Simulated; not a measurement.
# Mn2O4, PBE +U: a self-consistent calculation at fixed positions

Program: an electronic-structure code (development build), plane waves with its own PAW datasets. The cell is a known structure type with other elements put in, at an estimated volume. It was generated, and needn't be a real material.

## Input

Lengths are in Å, energies in eV and positions fractional. Keys for the starting density, mixing and convergence are left out.

```yaml
crystal:
  lattice:
    - [4.40680315, 0.0, 0.0]
    - [0.0, 4.40680315, 0.0]
    - [0.0, 0.0, 2.89681944]
  atoms:
    - { symbol: Mn, position: [0.0, 0.0, 0.0], spin: 3.0 }
    - { symbol: Mn, position: [0.5, 0.5, 0.5], spin: -3.0 }
    - { symbol: O, position: [0.304, 0.304, 0.0] }
    - { symbol: O, position: [0.696, 0.696, 0.0] }
    - { symbol: O, position: [0.804, 0.196, 0.5] }
    - { symbol: O, position: [0.196, 0.804, 0.5] }
kpoints:
  mp_grid: { grid: [4, 4, 6], shift: [0.5, 0.5, 0.5] }
magnetization:
  spin_polarized: true
scf:
  occupations: { method: fermi_dirac }
hamiltonian:
  pseudopotentials: { kind: paw }
  xc: pbe
  hubbard:
    projectors: all-electron-ortho-atomic
    sites: [{ species: Mn, l: d, u_eff: 3.47 }]
basis:
  ecutwfc: 420
```

## Result

- Free energy: -10062.8061 eV per cell, -1677.1344 eV per atom (its zero depends on the PAW datasets)
- Energy extrapolated to zero smearing: -10062.8038 eV per cell
- Valence electrons: 54
- k-points at the start of the run: 18
- Spin: collinear
- Total spin moment of the cell: about 0.0 μB

Electrons near each atom are the smooth valence density's integral over a sphere (radii in Å: Mn 1.40, O 0.95). The spheres may overlap, only waves up to 11 Å⁻¹ are summed, and the values aren't ionic charges. The spin moments are the program's own, from other spheres that don't overlap.

| Atom | Electrons | Spin moment, μB |
|---|---|---|
| Mn 1 | 15.79 | 2.55 |
| Mn 2 | 15.79 | -2.55 |
| O 3 | 5.74 | -0.01 |
| O 4 | 5.74 | -0.01 |
| O 5 | 5.74 | 0.01 |
| O 6 | 5.74 | 0.01 |

Long-wave Fourier components of the smooth valence density, as its integral over the cell times exp(-iG·r), in electrons:

| h k l | d, Å | Re | Im |
|---|---|---|---|
| 1 1 0 | 3.116 | 22.6 | 0.00 |
| 1 -1 0 | 3.116 | 22.6 | 0.00 |
| 0 1 1 | 2.421 | 12.5 | 0.00 |
| 0 1 -1 | 2.421 | 12.5 | 0.00 |
| 1 0 1 | 2.421 | 12.5 | 0.00 |
| 1 0 -1 | 2.421 | 12.5 | 0.00 |
| 0 2 0 | 2.203 | 5.75 | 0.00 |
| 2 0 0 | 2.203 | 5.75 | 0.00 |
| 1 1 1 | 2.122 | -11.6 | 0.00 |
| 1 1 -1 | 2.122 | -11.6 | 0.00 |
| 1 -1 1 | 2.122 | 11.6 | 0.00 |
| 1 -1 -1 | 2.122 | 11.6 | 0.00 |
| 1 2 0 | 1.971 | 7.05 | 0.00 |
| 1 -2 0 | 1.971 | -7.05 | 0.00 |

This state isn't known to be the ground state.
